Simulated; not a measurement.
# IrHg, PBE with spin-orbit coupling: a self-consistent calculation at fixed positions

Program: an electronic-structure code (development build), plane waves with its own PAW datasets. The cell is a known structure type with other elements put in, then strained and with its atoms displaced. It was generated, and needn't be a real material.

## Input

Lengths are in Å, energies in eV and positions fractional. Keys for the starting density, mixing and convergence are left out.

```yaml
crystal:
  lattice:
    - [3.290466, 0.029424, -0.004814]
    - [0.029424, 3.289639, -0.021579]
    - [-0.004814, -0.021579, 3.276241]
  atoms:
    - { symbol: Ir, position: [0.946256, 0.032424, 0.974695] }
    - { symbol: Hg, position: [0.522413, 0.468699, 0.486732] }
kpoints:
  mp_grid: { grid: [6, 6, 6], shift: [0.5, 0.5, 0.5] }
magnetization:
  noncollinear: true
  spin_orbit: true
scf:
  occupations: { method: fermi_dirac, width: 0.0163 }
hamiltonian:
  pseudopotentials: { kind: paw_fr }
  xc: pbe
basis:
  ecutwfc: 420
```

## Result

- Free energy: -25819.5330 eV per cell, -12909.7665 eV per atom (its zero depends on the PAW datasets)
- Energy extrapolated to zero smearing: -25819.5314 eV per cell
- Valence electrons: 37
- k-points at the start of the run: 108
- Spin: spinor wavefunctions, with every site's spin moment under 0.01 μB

Electrons near each atom are the smooth valence density's integral over a sphere (radii in Å: Ir 1.40, Hg 1.40). The spheres may overlap, only waves up to 11 Å⁻¹ are summed, and the values aren't ionic charges.

| Atom | Electrons |
|---|---|
| Ir 1 | 15.82 |
| Hg 2 | 18.83 |

Long-wave Fourier components of the smooth valence density, as its integral over the cell times exp(-iG·r), in electrons:

| h k l | d, Å | Re | Im |
|---|---|---|---|
| 1 0 0 | 3.290 | -3.06 | 5.49 |
| 0 1 0 | 3.289 | -2.55 | -4.83 |
| 0 0 1 | 3.276 | -2.66 | 0.60 |
| 1 1 0 | 2.347 | 17.0 | 1.53 |
| 0 1 -1 | 2.336 | 16.4 | -1.52 |
| 1 0 -1 | 2.325 | 16.5 | -0.83 |
| 1 0 1 | 2.318 | 15.9 | 2.91 |
| 0 1 1 | 2.306 | 16.3 | 2.29 |
| 1 -1 0 | 2.306 | 15.1 | 0.59 |
| 1 1 -1 | 1.918 | -1.92 | 0.07 |
| 1 1 1 | 1.898 | -2.06 | 0.51 |
| 1 -1 1 | 1.892 | -2.90 | 5.10 |
| 1 -1 -1 | 1.879 | -1.66 | 4.75 |
| 2 0 0 | 1.645 | 8.06 | 0.87 |

This state isn't known to be the ground state.
